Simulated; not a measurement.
# TaBi2Se4, r2SCAN: a self-consistent calculation at fixed positions

Program: an electronic-structure code (development build), plane waves with its own PAW datasets. The cell is a known structure type with other elements put in, then strained and with its atoms displaced. It was generated, and needn't be a real material.

## Input

Lengths are in Å, energies in eV and positions fractional. Keys for the starting density, mixing and convergence are left out.

```yaml
crystal:
  lattice:
    - [2.163855, 3.625182, 0.044879]
    - [-2.186018, 3.637978, 0.011064]
    - [0.113792, -2.319419, 13.116301]
  atoms:
    - { symbol: Ta, position: [0.990447, 0.960282, 0.994239] }
    - { symbol: Bi, position: [0.500759, 0.37588, 0.250822] }
    - { symbol: Bi, position: [0.629765, 0.602475, 0.709812] }
    - { symbol: Se, position: [0.177512, 0.086003, 0.396468] }
    - { symbol: Se, position: [0.860245, 0.930616, 0.579071] }
    - { symbol: Se, position: [0.243207, 0.301167, 0.865277] }
    - { symbol: Se, position: [0.750166, 0.707917, 0.140273] }
kpoints:
  mp_grid: { grid: [5, 5, 2], shift: [0.5, 0.0, 0.5] }
magnetization:
  spin_polarized: false
scf:
  occupations: { method: fermi_dirac }
  lower_state_search: "off"
hamiltonian:
  pseudopotentials: { kind: paw }
  xc: r2scan
basis:
  ecutwfc: 500
```

## Result

- Free energy: -56677.4104 eV per cell, -8096.7729 eV per atom (its zero depends on the PAW datasets)
- Energy extrapolated to zero smearing: -56677.3161 eV per cell
- Valence electrons: 107
- k-points at the start of the run: 25
- Spin: not polarised

Electrons near each atom are the smooth valence density's integral over a sphere (radii in Å: Ta 1.40, Bi 1.40, Se 1.40). The spheres may overlap, only waves up to 11 Å⁻¹ are summed, and the values aren't ionic charges.

| Atom | Electrons |
|---|---|
| Ta 1 | 10.66 |
| Bi 2 | 12.63 |
| Bi 3 | 12.60 |
| Se 4 | 14.78 |
| Se 5 | 14.79 |
| Se 6 | 14.95 |
| Se 7 | 15.07 |

Long-wave Fourier components of the smooth valence density, as its integral over the cell times exp(-iG·r), in electrons:

| h k l | d, Å | Re | Im |
|---|---|---|---|
| 0 0 1 | 13.133 | 2.82 | -2.39 |
| 0 0 2 | 6.566 | -5.59 | -3.12 |
| 0 0 3 | 4.378 | -2.06 | 5.92 |
| 0 1 0 | 3.723 | 7.93 | 0.12 |
| 1 0 0 | 3.712 | 5.71 | 5.78 |
| 0 1 -1 | 3.680 | -12.3 | 2.72 |
| 1 0 -1 | 3.642 | -2.03 | -5.30 |
| 1 1 -1 | 3.611 | -7.47 | 7.12 |
| 1 1 0 | 3.581 | -6.18 | -0.48 |
| 1 0 1 | 3.506 | -0.49 | 3.12 |
| 0 1 1 | 3.491 | -13.4 | -0.90 |
| 1 1 -2 | 3.390 | -5.45 | 10.4 |
| 0 1 -2 | 3.387 | -5.60 | -0.26 |
| 1 0 -2 | 3.337 | -17.1 | -6.40 |

This state isn't known to be the ground state.
